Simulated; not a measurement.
# Mn2C2O6, PBE: a self-consistent calculation at fixed positions

Program: an electronic-structure code (development build), plane waves with its own PAW datasets. The cell is disordered. It was generated, and needn't be a real material.

## Input

Lengths are in Å, energies in eV and positions fractional. Keys for the starting density, mixing and convergence are left out.

```yaml
crystal:
  lattice:
    - [4.412643, 0.175321, 0.759838]
    - [1.041044, 4.885511, -0.010963]
    - [0.680207, -0.930491, 5.320684]
  atoms:
    - { symbol: Mn, position: [0.752876, 0.133463, 0.458549] }
    - { symbol: Mn, position: [0.212101, 0.496496, 0.320324] }
    - { symbol: C, position: [0.656562, 0.073186, 0.924943] }
    - { symbol: C, position: [0.424972, 0.643276, 0.866226] }
    - { symbol: O, position: [0.573845, 0.793772, 0.201921] }
    - { symbol: O, position: [0.82635, 0.3926, 0.881636] }
    - { symbol: O, position: [0.271825, 0.300552, 0.851055] }
    - { symbol: O, position: [0.257971, 0.92432, 0.579124] }
    - { symbol: O, position: [0.986004, 0.70594, 0.84011] }
    - { symbol: O, position: [0.220802, 0.038168, 0.071878] }
kpoints:
  mp_grid: { grid: [5, 4, 4], shift: [0.5, 0.5, 0.0] }
magnetization:
  spin_polarized: false
scf:
  occupations: { method: fermi_dirac }
  lower_state_search: "off"
hamiltonian:
  pseudopotentials: { kind: paw }
  xc: pbe
basis:
  ecutwfc: 420
```

## Result

- Free energy: -11668.1162 eV per cell, -1166.8116 eV per atom (its zero depends on the PAW datasets)
- Energy extrapolated to zero smearing: -11667.8433 eV per cell
- Valence electrons: 74
- k-points at the start of the run: 40
- Spin: not polarised

Electrons near each atom are the smooth valence density's integral over a sphere (radii in Å: Mn 1.40, C 1.06, O 0.95). The spheres may overlap, only waves up to 11 Å⁻¹ are summed, and the values aren't ionic charges.

| Atom | Electrons |
|---|---|
| Mn 1 | 13.74 |
| Mn 2 | 13.70 |
| C 3 | 3.10 |
| C 4 | 3.05 |
| O 5 | 5.28 |
| O 6 | 5.33 |
| O 7 | 5.35 |
| O 8 | 5.27 |
| O 9 | 5.31 |
| O 10 | 5.35 |

Long-wave Fourier components of the smooth valence density, as its integral over the cell times exp(-iG·r), in electrons:

| h k l | d, Å | Re | Im |
|---|---|---|---|
| 0 0 1 | 5.086 | -1.40 | -3.61 |
| 0 1 0 | 4.718 | 0.77 | -5.56 |
| 1 0 0 | 4.103 | 1.75 | -6.35 |
| 0 1 -1 | 3.934 | -6.42 | 2.51 |
| 1 0 1 | 3.880 | -5.04 | -0.17 |
| 1 1 0 | 3.689 | 1.17 | 9.08 |
| 1 1 1 | 3.171 | -5.28 | -9.27 |
| 0 1 1 | 3.123 | -3.51 | 6.26 |
| 1 -1 1 | 2.849 | 26.0 | -9.75 |
| 1 1 -1 | 2.831 | -15.3 | -11.8 |
| 1 0 -1 | 2.777 | 3.56 | -6.97 |
| 1 -1 0 | 2.720 | -10.4 | 10.7 |
| 1 0 2 | 2.575 | -2.96 | 15.9 |
| 0 0 2 | 2.543 | 1.70 | 17.0 |

This state isn't known to be the ground state.
